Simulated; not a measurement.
# Ni2Cl4, r2SCAN +U: a self-consistent calculation at fixed positions

Program: an electronic-structure code (development build), plane waves with its own PAW datasets. The cell is a known structure type with other elements put in, at an estimated volume. It was generated, and needn't be a real material.

## Input

Lengths are in Å, energies in eV and positions fractional. Keys for the starting density, mixing and convergence are left out.

```yaml
crystal:
  lattice:
    - [5.77854838, 0.0, 0.0]
    - [0.0, 5.77854838, 0.0]
    - [0.0, 0.0, 3.79853847]
  atoms:
    - { symbol: Ni, position: [0.0, 0.0, 0.0], spin: 2.0 }
    - { symbol: Ni, position: [0.5, 0.5, 0.5], spin: -2.0 }
    - { symbol: Cl, position: [0.304, 0.304, 0.0] }
    - { symbol: Cl, position: [0.696, 0.696, 0.0] }
    - { symbol: Cl, position: [0.804, 0.196, 0.5] }
    - { symbol: Cl, position: [0.196, 0.804, 0.5] }
kpoints:
  mp_grid: { grid: [3, 3, 5], shift: [0.0, 0.0, 0.5] }
magnetization:
  spin_polarized: true
scf:
  occupations: { method: fermi_dirac }
hamiltonian:
  pseudopotentials: { kind: paw }
  xc: r2scan
  hubbard:
    projectors: all-electron-ortho-atomic
    sites: [{ species: Ni, l: d, u_eff: 4.8 }]
basis:
  ecutwfc: 500
```

## Result

- Free energy: -16029.0295 eV per cell, -2671.5049 eV per atom (its zero depends on the PAW datasets)
- Energy extrapolated to zero smearing: -16029.0295 eV per cell
- Valence electrons: 64
- k-points at the start of the run: 12
- Spin: collinear
- Total spin moment of the cell: about 0.0 μB

Electrons near each atom are the smooth valence density's integral over a sphere (radii in Å: Ni 1.38, Cl 1.28). The spheres may overlap, only waves up to 11 Å⁻¹ are summed, and the values aren't ionic charges. The spin moments are the program's own, from other spheres that don't overlap.

| Atom | Electrons | Spin moment, μB |
|---|---|---|
| Ni 1 | 16.89 | 1.78 |
| Ni 2 | 16.89 | -1.78 |
| Cl 3 | 6.26 | -0.03 |
| Cl 4 | 6.26 | -0.03 |
| Cl 5 | 6.26 | 0.03 |
| Cl 6 | 6.26 | 0.03 |

Long-wave Fourier components of the smooth valence density, as its integral over the cell times exp(-iG·r), in electrons:

| h k l | d, Å | Re | Im |
|---|---|---|---|
| 1 1 0 | 4.086 | 31.9 | 0.00 |
| 1 -1 0 | 4.086 | 31.9 | 0.00 |
| 0 1 1 | 3.174 | 22.3 | 0.00 |
| 0 1 -1 | 3.174 | 22.3 | 0.00 |
| 1 0 1 | 3.174 | 22.3 | 0.00 |
| 1 0 -1 | 3.174 | 22.3 | 0.00 |
| 0 2 0 | 2.889 | 16.1 | 0.00 |
| 2 0 0 | 2.889 | 16.1 | 0.00 |
| 1 1 1 | 2.782 | -11.1 | 0.00 |
| 1 1 -1 | 2.782 | -11.1 | 0.00 |
| 1 -1 1 | 2.782 | 11.1 | 0.00 |
| 1 -1 -1 | 2.782 | 11.1 | 0.00 |
| 1 2 0 | 2.584 | 6.51 | 0.00 |
| 1 -2 0 | 2.584 | -6.51 | 0.00 |

This state isn't known to be the ground state.
